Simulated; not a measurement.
# LuP, LDA with spin-orbit coupling: a self-consistent calculation at fixed positions

Program: an electronic-structure code (development build), plane waves with its own PAW datasets. The cell is a known structure type with other elements put in, at an estimated volume. It was generated, and needn't be a real material.

## Input

Lengths are in Å, energies in eV and positions fractional. Keys for the starting density, mixing and convergence are left out.

```yaml
crystal:
  lattice:
    - [0.0, 2.806978, 2.806978]
    - [2.806978, 0.0, 2.806978]
    - [2.806978, 2.806978, 0.0]
  atoms:
    - { symbol: Lu, position: [0.0, 0.0, 0.0] }
    - { symbol: P, position: [0.5, 0.5, 0.5] }
kpoints:
  mp_grid: { grid: [6, 6, 6], shift: [0.0, 0.0, 0.0] }
magnetization:
  noncollinear: true
  spin_orbit: true
scf:
  occupations: { method: fermi_dirac }
hamiltonian:
  pseudopotentials: { kind: paw_fr }
  xc: lda
basis:
  ecutwfc: 420
```

## Result

- Free energy: -15238.4360 eV per cell, -7619.2180 eV per atom (its zero depends on the PAW datasets)
- Energy extrapolated to zero smearing: -15238.4309 eV per cell
- Valence electrons: 30
- k-points at the start of the run: 16
- Spin: spinor wavefunctions, with every site's spin moment under 0.01 μB

Electrons near each atom are the smooth valence density's integral over a sphere (radii in Å: Lu 1.40, P 1.39). The spheres may overlap, only waves up to 11 Å⁻¹ are summed, and the values aren't ionic charges.

| Atom | Electrons |
|---|---|
| Lu 1 | 22.85 |
| P 2 | 4.60 |

Long-wave Fourier components of the smooth valence density, as its integral over the cell times exp(-iG·r), in electrons:

| h k l | d, Å | Re | Im |
|---|---|---|---|
| 0 0 1 | 3.241 | 15.8 | 0.00 |
| 0 1 0 | 3.241 | 15.8 | 0.00 |
| 1 0 0 | 3.241 | 15.8 | 0.00 |
| 1 1 1 | 3.241 | 15.8 | 0.00 |
| 0 1 1 | 2.807 | 18.0 | 0.00 |
| 1 0 1 | 2.807 | 18.0 | 0.00 |
| 1 1 0 | 2.807 | 18.0 | 0.00 |
| 0 1 -1 | 1.985 | 12.7 | 0.00 |
| 1 0 -1 | 1.985 | 12.7 | 0.00 |
| 1 1 2 | 1.985 | 12.7 | 0.00 |
| 1 -1 0 | 1.985 | 12.7 | 0.00 |
| 1 2 1 | 1.985 | 12.7 | 0.00 |
| 2 1 1 | 1.985 | 12.7 | 0.00 |
| 0 1 2 | 1.693 | 10.4 | 0.00 |

This state isn't known to be the ground state.
